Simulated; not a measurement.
# Rb2Nb2Se8Ag4, PBE: a self-consistent calculation at fixed positions

Program: an electronic-structure code (development build), plane waves with its own PAW datasets. The cell is a known structure type with other elements put in, then strained and with its atoms displaced. It was generated, and needn't be a real material.

## Input

Lengths are in Å, energies in eV and positions fractional. Keys for the starting density, mixing and convergence are left out.

```yaml
crystal:
  lattice:
    - [-7.607704, -0.008521, -0.047148]
    - [0.034676, -0.011885, 5.633707]
    - [0.027809, 9.347962, 2.796997]
  atoms:
    - { symbol: Rb, position: [0.74447, 0.467509, 0.364669] }
    - { symbol: Rb, position: [0.26053, 0.822537, 0.643948] }
    - { symbol: Nb, position: [0.725473, 0.000422, 0.799276] }
    - { symbol: Nb, position: [0.246711, 0.778502, 0.210445] }
    - { symbol: Se, position: [0.756896, 0.628237, 0.00592] }
    - { symbol: Se, position: [0.226009, 0.644804, 0.013402] }
    - { symbol: Ag, position: [0.742904, 0.502931, 0.796107] }
    - { symbol: Ag, position: [0.251079, 0.283854, 0.214899] }
    - { symbol: Se, position: [0.016402, 0.236305, 0.802292] }
    - { symbol: Se, position: [0.001608, 0.992865, 0.224822] }
    - { symbol: Se, position: [0.494904, 0.255955, 0.779645] }
    - { symbol: Se, position: [0.498335, 0.046155, 0.243803] }
    - { symbol: Ag, position: [0.99753, 0.864124, 0.004871] }
    - { symbol: Ag, position: [0.514319, 0.918439, 0.020162] }
    - { symbol: Se, position: [0.760148, 0.856074, 0.587307] }
    - { symbol: Se, position: [0.249136, 0.390077, 0.440172] }
kpoints:
  mp_grid: { grid: [3, 4, 2], shift: [0.0, 0.0, 0.0] }
magnetization:
  spin_polarized: false
scf:
  occupations: { method: fermi_dirac }
  lower_state_search: "off"
hamiltonian:
  pseudopotentials: { kind: paw }
  xc: pbe
basis:
  ecutwfc: 420
```

## Result

- Free energy: -89758.3376 eV per cell, -5609.8961 eV per atom (its zero depends on the PAW datasets)
- Energy extrapolated to zero smearing: -89758.3368 eV per cell
- Valence electrons: 248
- k-points at the start of the run: 14
- Spin: not polarised

Electrons near each atom are the smooth valence density's integral over a sphere (radii in Å: Rb 1.40, Nb 1.40, Se 1.40, Ag 1.40). The spheres may overlap, only waves up to 11 Å⁻¹ are summed, and the values aren't ionic charges.

| Atom | Electrons |
|---|---|
| Rb 1 | 7.45 |
| Rb 2 | 7.47 |
| Nb 3 | 11.75 |
| Nb 4 | 11.87 |
| Se 5 | 15.53 |
| Se 6 | 15.81 |
| Ag 7 | 18.55 |
| Ag 8 | 18.60 |
| Se 9 | 15.13 |
| Se 10 | 15.40 |
| Se 11 | 15.41 |
| Se 12 | 15.31 |
| Ag 13 | 18.93 |
| Ag 14 | 18.39 |
| Se 15 | 15.16 |
| Se 16 | 15.07 |

Long-wave Fourier components of the smooth valence density, as its integral over the cell times exp(-iG·r), in electrons:

| h k l | d, Å | Re | Im |
|---|---|---|---|
| 0 0 1 | 9.354 | 55.3 | -3.45 |
| 1 0 0 | 7.607 | 0.71 | -0.51 |
| 1 0 -1 | 5.908 | 59.4 | 5.02 |
| 1 0 1 | 5.895 | -48.5 | 2.89 |
| 0 1 0 | 5.400 | 21.5 | 11.4 |
| 0 1 1 | 5.388 | 18.6 | 13.2 |
| 0 0 2 | 4.677 | -21.7 | -0.08 |
| 1 -1 0 | 4.427 | 17.4 | -5.92 |
| 1 -1 -1 | 4.423 | -15.7 | -13.9 |
| 1 1 0 | 4.380 | -23.2 | 16.2 |
| 1 1 1 | 4.371 | 16.2 | -1.39 |
| 0 1 -1 | 4.189 | 6.81 | 43.0 |
| 0 1 2 | 4.171 | 20.2 | 35.2 |
| 1 0 -2 | 3.988 | 21.8 | 1.29 |

This state isn't known to be the ground state.
